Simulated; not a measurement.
# GaHSnBa, PBEsol: a self-consistent calculation at fixed positions

Program: an electronic-structure code (development build), plane waves with its own PAW datasets. The cell is a slab in vacuum. It was generated, and needn't be a real material.

## Input

Lengths are in Å, energies in eV and positions fractional. Keys for the starting density, mixing and convergence are left out.

```yaml
crystal:
  lattice:
    - [4.594941, 0.0, 0.0]
    - [0.072429, 5.47032, 0.0]
    - [0.0, 0.0, 15.974243]
  atoms:
    - { symbol: Ga, position: [0.250188, 0.58122, 0.044268] }
    - { symbol: H, position: [0.262926, 0.893339, 0.033359] }
    - { symbol: Sn, position: [0.303662, 0.465181, 0.213027] }
    - { symbol: Ba, position: [0.787604, 0.015578, 0.122591] }
kpoints:
  mp_grid: { grid: [4, 4, 1], shift: [0.5, 0.0, 0.0] }
magnetization:
  spin_polarized: false
scf:
  occupations: { method: gaussian, width: 0.0391 }
  lower_state_search: "off"
hamiltonian:
  pseudopotentials: { kind: paw }
  xc: pbesol
basis:
  ecutwfc: 420
```

## Result

- Free energy: -15570.0241 eV per cell, -3892.5060 eV per atom (its zero depends on the PAW datasets)
- Energy extrapolated to zero smearing: -15570.0218 eV per cell
- Valence electrons: 38
- k-points at the start of the run: 8
- Spin: not polarised

Electrons near each atom are the smooth valence density's integral over a sphere (radii in Å: Ga 1.40, H 0.66, Sn 1.40, Ba 1.40). The spheres may overlap, only waves up to 11 Å⁻¹ are summed, and the values aren't ionic charges.

| Atom | Electrons |
|---|---|
| Ga 1 | 11.83 |
| H 2 | 0.63 |
| Sn 3 | 12.10 |
| Ba 4 | 7.32 |

Long-wave Fourier components of the smooth valence density, as the integral over the cell of the density times exp(-iG·r), in electrons:

| h k l | d, Å | Re | Im |
|---|---|---|---|
| 0 0 1 | 15.974 | 23.2 | -23.7 |
| 0 0 2 | 7.987 | 0.01 | -20.8 |
| 0 1 0 | 5.470 | -13.8 | 2.92 |
| 0 0 3 | 5.325 | -3.71 | -5.13 |
| 0 1 1 | 5.175 | -7.92 | 13.6 |
| 0 1 -1 | 5.175 | -5.45 | -4.00 |
| 1 0 0 | 4.595 | -2.28 | -16.4 |
| 0 1 2 | 4.513 | 3.54 | 10.7 |
| 0 1 -2 | 4.513 | 0.64 | 3.41 |
| 1 0 1 | 4.415 | -9.02 | -7.09 |
| 1 0 -1 | 4.415 | 9.15 | -12.1 |
| 0 0 4 | 3.994 | 5.74 | -2.12 |
| 1 0 2 | 3.983 | -2.20 | -0.60 |
| 1 0 -2 | 3.983 | 8.11 | -1.32 |

This state isn't known to be the ground state.
